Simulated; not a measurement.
# CeSi2Cr2C, r2SCAN: a self-consistent calculation at fixed positions

Program: an electronic-structure code (development build), plane waves with its own PAW datasets. The cell matches entry 1522008 of the Crystallography Open Database, at 1.000 times its volume per atom.

## Input

Lengths are in Å, energies in eV and positions fractional. Keys for the starting density, mixing and convergence are left out.

```yaml
crystal:
  lattice:
    - [4.014565, 0.0, 0.0]
    - [0.0, 4.014565, 0.0]
    - [0.0, 0.0, 5.287745]
  atoms:
    - { symbol: Ce, position: [0.0, 0.0, 0.0] }
    - { symbol: Si, position: [0.5, 0.5, 0.224] }
    - { symbol: Si, position: [0.5, 0.5, 0.776] }
    - { symbol: Cr, position: [0.0, 0.5, 0.5] }
    - { symbol: Cr, position: [0.5, 0.0, 0.5] }
    - { symbol: C, position: [0.0, 0.0, 0.5] }
kpoints:
  mp_grid: { grid: [5, 5, 4], shift: [0.0, 0.0, 0.5] }
magnetization:
  spin_polarized: false
scf:
  occupations: { method: fermi_dirac }
  lower_state_search: standard
hamiltonian:
  pseudopotentials: { kind: paw }
  xc: r2scan
basis:
  ecutwfc: 500
```

## Result

- Free energy: -14887.4490 eV per cell, -2481.2415 eV per atom (its zero depends on the PAW datasets)
- Energy extrapolated to zero smearing: -14887.3634 eV per cell
- Valence electrons: 52
- k-points at the start of the run: 12
- Spin: not polarised

Electrons near each atom are the smooth valence density's integral over a sphere (radii in Å: Ce 1.40, Si 1.40, Cr 1.40, C 1.06). The spheres may overlap, only waves up to 11 Å⁻¹ are summed, and the values aren't ionic charges.

| Atom | Electrons |
|---|---|
| Ce 1 | 9.39 |
| Si 2 | 3.71 |
| Si 3 | 3.71 |
| Cr 4 | 14.01 |
| Cr 5 | 14.01 |
| C 6 | 3.92 |

Long-wave Fourier components of the smooth valence density, as its integral over the cell times exp(-iG·r), in electrons:

| h k l | d, Å | Re | Im |
|---|---|---|---|
| 0 0 1 | 5.288 | -18.2 | 0.00 |
| 0 1 0 | 4.015 | 5.76 | 0.00 |
| 1 0 0 | 4.015 | 5.76 | 0.00 |
| 0 1 1 | 3.197 | 2.11 | 0.00 |
| 0 1 -1 | 3.197 | 2.11 | 0.00 |
| 1 0 1 | 3.197 | 2.11 | 0.00 |
| 1 0 -1 | 3.197 | 2.11 | 0.00 |
| 1 1 0 | 2.839 | -10.0 | 0.00 |
| 1 -1 0 | 2.839 | -10.0 | 0.00 |
| 0 0 2 | 2.644 | 21.2 | 0.00 |
| 1 1 1 | 2.501 | 17.7 | 0.00 |
| 1 1 -1 | 2.501 | 17.7 | 0.00 |
| 1 -1 1 | 2.501 | 17.7 | 0.00 |
| 1 -1 -1 | 2.501 | 17.7 | 0.00 |

This state isn't known to be the ground state.
